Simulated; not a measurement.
# W2Se4, r2SCAN: a self-consistent calculation at fixed positions

Program: an electronic-structure code (development build), plane waves with its own PAW datasets. The cell is a known structure type with other elements put in, at an estimated volume. It was generated, and needn't be a real material.

## Input

Lengths are in Å, energies in eV and positions fractional. Keys for the starting density, mixing and convergence are left out.

```yaml
crystal:
  lattice:
    - [1.688224, 2.924089, 0.0]
    - [-1.688224, 2.924089, 0.0]
    - [0.0, 0.0, 13.272201]
  atoms:
    - { symbol: W, position: [0.33333, 0.33334, 0.25] }
    - { symbol: W, position: [0.66667, 0.66666, 0.75] }
    - { symbol: Se, position: [0.33333, 0.33334, 0.62] }
    - { symbol: Se, position: [0.66667, 0.66666, 0.12] }
    - { symbol: Se, position: [0.33333, 0.33334, 0.88] }
    - { symbol: Se, position: [0.66667, 0.66666, 0.38] }
kpoints:
  mp_grid: { grid: [6, 6, 2], shift: [0.0, 0.0, 0.5] }
magnetization:
  spin_polarized: false
scf:
  occupations: { method: fermi_dirac }
  lower_state_search: "off"
hamiltonian:
  pseudopotentials: { kind: paw }
  xc: r2scan
basis:
  ecutwfc: 500
```

## Result

- Free energy: -42710.4562 eV per cell, -7118.4094 eV per atom (its zero depends on the PAW datasets)
- Energy extrapolated to zero smearing: -42710.4559 eV per cell
- Valence electrons: 92
- k-points at the start of the run: 7
- Spin: not polarised

Electrons near each atom are the smooth valence density's integral over a sphere (radii in Å: W 1.40, Se 1.40). The spheres may overlap, only waves up to 11 Å⁻¹ are summed, and the values aren't ionic charges.

| Atom | Electrons |
|---|---|
| W 1 | 12.36 |
| W 2 | 12.36 |
| Se 3 | 15.12 |
| Se 4 | 15.12 |
| Se 5 | 15.12 |
| Se 6 | 15.12 |

Long-wave Fourier components of the smooth valence density, as its integral over the cell times exp(-iG·r), in electrons:

| h k l | d, Å | Re | Im |
|---|---|---|---|
| 0 0 2 | 6.636 | -20.4 | 0.00 |
| 0 0 4 | 3.318 | -29.6 | 0.00 |
| 1 1 0 | 2.924 | -28.5 | 0.00 |
| 0 1 0 | 2.924 | -28.5 | 0.00 |
| 1 0 0 | 2.924 | -28.5 | 0.00 |
| 1 1 1 | 2.856 | -13.1 | 0.00 |
| 1 1 -1 | 2.856 | 13.1 | 0.00 |
| 0 1 1 | 2.856 | 13.1 | 0.00 |
| 0 1 -1 | 2.856 | -13.1 | 0.00 |
| 1 0 1 | 2.856 | 13.1 | 0.00 |
| 1 0 -1 | 2.856 | -13.1 | 0.00 |
| 0 1 2 | 2.676 | 4.99 | 0.00 |
| 0 1 -2 | 2.676 | 4.99 | 0.00 |
| 1 0 2 | 2.676 | 4.99 | 0.00 |

This state isn't known to be the ground state.
